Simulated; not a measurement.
# SnGdAu, a composed functional: a self-consistent calculation at fixed positions

Program: an electronic-structure code (development build), plane waves with its own PAW datasets. The cell is a known structure type with other elements put in, at an estimated volume. It was generated, and needn't be a real material.

## Input

Lengths are in Å, energies in eV and positions fractional. Keys for the starting density, mixing and convergence are left out.

```yaml
crystal:
  lattice:
    - [0.0, 3.3704, 3.3704]
    - [3.3704, 0.0, 3.3704]
    - [3.3704, 3.3704, 0.0]
  atoms:
    - { symbol: Sn, position: [0.0, 0.0, 0.0] }
    - { symbol: Gd, position: [0.5, 0.5, 0.5] }
    - { symbol: Au, position: [0.25, 0.25, 0.25] }
kpoints:
  mp_grid: { grid: [5, 5, 5], shift: [0.0, 0.0, 0.0] }
magnetization:
  spin_polarized: false
scf:
  occupations: { method: fermi_dirac, width: 0.0209 }
  lower_state_search: "off"
hamiltonian:
  pseudopotentials: { kind: paw }
  xc: { exchange: { rpbe: 0.31, b88: 0.69 }, correlation: lyp }
basis:
  ecutwfc: 420
```

## Result

- Free energy: -28547.7110 eV per cell, -9515.9037 eV per atom (its zero depends on the PAW datasets)
- Energy extrapolated to zero smearing: -28547.7010 eV per cell
- Valence electrons: 51
- k-points at the start of the run: 10
- Spin: not polarised

Electrons near each atom are the smooth valence density's integral over a sphere (radii in Å: Sn 1.40, Gd 1.40, Au 1.40). The spheres may overlap, only waves up to 11 Å⁻¹ are summed, and the values aren't ionic charges.

| Atom | Electrons |
|---|---|
| Sn 1 | 12.34 |
| Gd 2 | 15.90 |
| Au 3 | 18.04 |

Long-wave Fourier components of the smooth valence density, as the integral over the cell of the density times exp(-iG·r), in electrons:

| h k l | d, Å | Re | Im |
|---|---|---|---|
| 0 0 1 | 3.892 | -2.77 | -14.2 |
| 0 1 0 | 3.892 | -2.77 | -14.2 |
| 1 0 0 | 3.892 | -2.77 | -14.2 |
| 1 1 1 | 3.892 | -2.77 | 14.2 |
| 0 1 1 | 3.370 | 7.65 | 0.00 |
| 1 0 1 | 3.370 | 7.65 | 0.00 |
| 1 1 0 | 3.370 | 7.65 | 0.00 |
| 0 1 -1 | 2.383 | 23.9 | 0.00 |
| 1 0 -1 | 2.383 | 23.9 | 0.00 |
| 1 -1 0 | 2.383 | 23.9 | 0.00 |
| 1 1 2 | 2.383 | 23.9 | 0.00 |
| 1 2 1 | 2.383 | 23.9 | 0.00 |
| 2 1 1 | 2.383 | 23.9 | 0.00 |
| 0 2 1 | 2.032 | -1.50 | 7.12 |

A later search on this cell and these settings reached a state 40 meV per atom lower, so the state above isn't the ground state. Spin polarisation was switched off, and a magnetic state may lie much lower.
